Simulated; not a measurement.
# Ni2Si2Ho, a composed functional: a self-consistent calculation at fixed positions

Program: an electronic-structure code (development build), plane waves with its own PAW datasets. The cell is a known structure type with other elements put in, at an estimated volume. It was generated, and needn't be a real material.

## Input

Lengths are in Å, energies in eV and positions fractional. Keys for the starting density, mixing and convergence are left out.

```yaml
crystal:
  lattice:
    - [0.0, 3.96957287, 0.0]
    - [3.96957287, 0.0, 0.0]
    - [1.98478644, 1.98478644, -4.81486217]
  atoms:
    - { symbol: Ni, position: [0.25, 0.75, 0.5] }
    - { symbol: Ni, position: [0.75, 0.25, 0.5] }
    - { symbol: Si, position: [0.3711, 0.3711, 0.2578] }
    - { symbol: Si, position: [0.6289, 0.6289, 0.7422] }
    - { symbol: Ho, position: [0.0, 0.0, 0.0] }
kpoints:
  mp_grid: { grid: [5, 5, 4], shift: [0.5, 0.5, 0.5] }
magnetization:
  spin_polarized: false
scf:
  occupations: { method: gaussian, width: 0.0197 }
  lower_state_search: "off"
hamiltonian:
  pseudopotentials: { kind: paw }
  xc: { exchange: { rpw86: 0.18, rpbe: 0.82 }, correlation: pbe }
basis:
  ecutwfc: 420
```

## Result

- Free energy: -24320.0481 eV per cell, -4864.0096 eV per atom (its zero depends on the PAW datasets)
- Energy extrapolated to zero smearing: -24320.0444 eV per cell
- Valence electrons: 65
- k-points at the start of the run: 30
- Spin: not polarised

Electrons near each atom are the smooth valence density's integral over a sphere (radii in Å: Ni 1.38, Si 1.40, Ho 1.40). The spheres may overlap, only waves up to 11 Å⁻¹ are summed, and the values aren't ionic charges.

| Atom | Electrons |
|---|---|
| Ni 1 | 17.98 |
| Ni 2 | 17.98 |
| Si 3 | 3.72 |
| Si 4 | 3.72 |
| Ho 5 | 19.00 |

Long-wave Fourier components of the smooth valence density, as its integral over the cell times exp(-iG·r), in electrons:

| h k l | d, Å | Re | Im |
|---|---|---|---|
| 0 0 1 | 4.815 | -15.0 | 0.00 |
| 0 1 0 | 3.670 | 13.0 | 0.00 |
| 1 0 0 | 3.670 | 13.0 | 0.00 |
| 0 1 1 | 3.670 | 13.0 | 0.00 |
| 1 0 1 | 3.670 | 13.0 | 0.00 |
| 1 1 1 | 2.807 | -11.7 | 0.00 |
| 1 -1 0 | 2.807 | -11.7 | 0.00 |
| 0 1 2 | 2.496 | 12.6 | 0.00 |
| 0 1 -1 | 2.496 | 12.6 | 0.00 |
| 1 0 2 | 2.496 | 12.6 | 0.00 |
| 1 0 -1 | 2.496 | 12.6 | 0.00 |
| 1 1 0 | 2.425 | 35.5 | 0.00 |
| 1 1 2 | 2.425 | 35.5 | 0.00 |
| 1 -1 1 | 2.425 | 35.5 | 0.00 |

A later search on this cell and these settings reached a state 1.1 meV per atom lower, so the state above isn't the ground state.
